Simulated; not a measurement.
# Te2OsSc6, PBE: a self-consistent calculation at fixed positions

Program: an electronic-structure code (development build), plane waves with its own PAW datasets. The cell matches entry 4344168 of the Crystallography Open Database, at 0.971 times its volume per atom.

## Input

Lengths are in Å, energies in eV and positions fractional. Keys for the starting density, mixing and convergence are left out.

```yaml
crystal:
  lattice:
    - [7.551314, 0.0, 0.0]
    - [-3.775657, 6.539634, 0.0]
    - [0.0, 0.0, 3.825656]
  atoms:
    - { symbol: Te, position: [0.3333, 0.6667, 0.0] }
    - { symbol: Te, position: [0.6667, 0.3333, 0.0] }
    - { symbol: Os, position: [0.0, 0.0, 0.5] }
    - { symbol: Sc, position: [0.6126, 0.0, 0.5] }
    - { symbol: Sc, position: [0.3874, 0.3874, 0.5] }
    - { symbol: Sc, position: [1.0, 0.6126, 0.5] }
    - { symbol: Sc, position: [0.2386, 0.0, 0.0] }
    - { symbol: Sc, position: [0.7614, 0.7614, 0.0] }
    - { symbol: Sc, position: [0.0, 0.2386, 0.0] }
kpoints:
  mp_grid: { grid: [3, 3, 5], shift: [0.0, 0.0, 0.0] }
magnetization:
  spin_polarized: false
scf:
  occupations: { method: fermi_dirac }
  lower_state_search: "off"
hamiltonian:
  pseudopotentials: { kind: paw }
  xc: pbe
basis:
  ecutwfc: 420
```

## Result

- Free energy: -38165.5995 eV per cell, -4240.6222 eV per atom (its zero depends on the PAW datasets)
- Energy extrapolated to zero smearing: -38165.4492 eV per cell
- Valence electrons: 114
- k-points at the start of the run: 12
- Spin: not polarised

Electrons near each atom are the smooth valence density's integral over a sphere (radii in Å: Te 1.40, Os 1.40, Sc 1.40). The spheres may overlap, only waves up to 11 Å⁻¹ are summed, and the values aren't ionic charges.

| Atom | Electrons |
|---|---|
| Te 1 | 14.32 |
| Te 2 | 14.32 |
| Os 3 | 15.04 |
| Sc 4 | 9.57 |
| Sc 5 | 9.57 |
| Sc 6 | 9.57 |
| Sc 7 | 9.79 |
| Sc 8 | 9.79 |
| Sc 9 | 9.79 |

Long-wave Fourier components of the smooth valence density, as its integral over the cell times exp(-iG·r), in electrons:

| h k l | d, Å | Re | Im |
|---|---|---|---|
| 0 1 0 | 6.540 | 6.21 | 0.00 |
| 1 0 0 | 6.540 | 6.21 | 0.00 |
| 1 -1 0 | 6.540 | 6.19 | 0.00 |
| 0 0 1 | 3.826 | 11.2 | 0.00 |
| 1 1 0 | 3.776 | 16.8 | 3.24 |
| 1 -2 0 | 3.776 | 16.8 | 3.24 |
| 2 -1 0 | 3.776 | 16.8 | -3.24 |
| 0 1 1 | 3.302 | -8.77 | 0.00 |
| 0 1 -1 | 3.302 | -8.77 | 0.00 |
| 1 0 1 | 3.302 | -8.77 | 0.00 |
| 1 0 -1 | 3.302 | -8.77 | 0.00 |
| 1 -1 1 | 3.302 | -8.78 | 0.00 |
| 1 -1 -1 | 3.302 | -8.78 | 0.00 |
| 0 2 0 | 3.270 | 1.90 | 0.00 |

This state isn't known to be the ground state.
